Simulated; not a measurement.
# EuLi2Ir2, r2SCAN: a self-consistent calculation at fixed positions

Program: an electronic-structure code (development build), plane waves with its own PAW datasets. The cell is a known structure type with other elements put in, at an estimated volume. It was generated, and needn't be a real material.

## Input

Lengths are in Å, energies in eV and positions fractional. Keys for the starting density, mixing and convergence are left out.

```yaml
crystal:
  lattice:
    - [0.0, 3.92504723, 0.0]
    - [3.92504723, 0.0, 0.0]
    - [1.96252312, 1.96252312, -4.86921614]
  atoms:
    - { symbol: Eu, position: [0.0, 0.0, 0.0], spin: 7.0 }
    - { symbol: Li, position: [0.3739, 0.3739, 0.2522], spin: 0.0 }
    - { symbol: Li, position: [0.6261, 0.6261, 0.7478], spin: 0.0 }
    - { symbol: Ir, position: [0.75, 0.25, 0.5], spin: 1.0 }
    - { symbol: Ir, position: [0.25, 0.75, 0.5], spin: 1.0 }
kpoints:
  mp_grid: { grid: [5, 5, 4], shift: [0.0, 0.0, 0.5] }
magnetization:
  spin_polarized: true
scf:
  occupations: { method: fermi_dirac }
  lower_state_search: "off"
hamiltonian:
  pseudopotentials: { kind: paw }
  xc: r2scan
basis:
  ecutwfc: 500
```

## Result

- Free energy: -33087.6165 eV per cell, -6617.5233 eV per atom (its zero depends on the PAW datasets)
- Energy extrapolated to zero smearing: -33087.5388 eV per cell
- Valence electrons: 57
- k-points at the start of the run: 30
- Spin: collinear
- Total spin moment of the cell: about 7.0 μB

Electrons near each atom are the smooth valence density's integral over a sphere (radii in Å: Eu 1.40, Li 1.40, Ir 1.40). The spheres may overlap, only waves up to 11 Å⁻¹ are summed, and the values aren't ionic charges. The spin moments are the program's own, from other spheres that don't overlap.

| Atom | Electrons | Spin moment, μB |
|---|---|---|
| Eu 1 | 14.89 | 6.72 |
| Li 2 | 4.07 | 0.04 |
| Li 3 | 4.07 | 0.04 |
| Ir 4 | 16.14 | -0.16 |
| Ir 5 | 16.14 | -0.16 |

Long-wave Fourier components of the smooth valence density, as its integral over the cell times exp(-iG·r), in electrons:

| h k l | d, Å | Re | Im |
|---|---|---|---|
| 0 0 1 | 4.869 | -14.5 | 0.00 |
| 0 1 0 | 3.640 | 8.35 | 0.00 |
| 0 1 1 | 3.640 | 8.35 | 0.00 |
| 1 0 0 | 3.640 | 8.35 | 0.00 |
| 1 0 1 | 3.640 | 8.35 | 0.00 |
| 1 1 1 | 2.775 | -5.80 | 0.00 |
| 1 -1 0 | 2.775 | -5.80 | 0.00 |
| 0 1 2 | 2.502 | 10.6 | 0.00 |
| 0 1 -1 | 2.502 | 10.6 | 0.00 |
| 1 0 2 | 2.502 | 10.6 | 0.00 |
| 1 0 -1 | 2.502 | 10.6 | 0.00 |
| 0 0 2 | 2.435 | 19.7 | 0.00 |
| 1 1 0 | 2.411 | 23.0 | 0.00 |
| 1 1 2 | 2.411 | 23.0 | 0.00 |

This state isn't known to be the ground state.
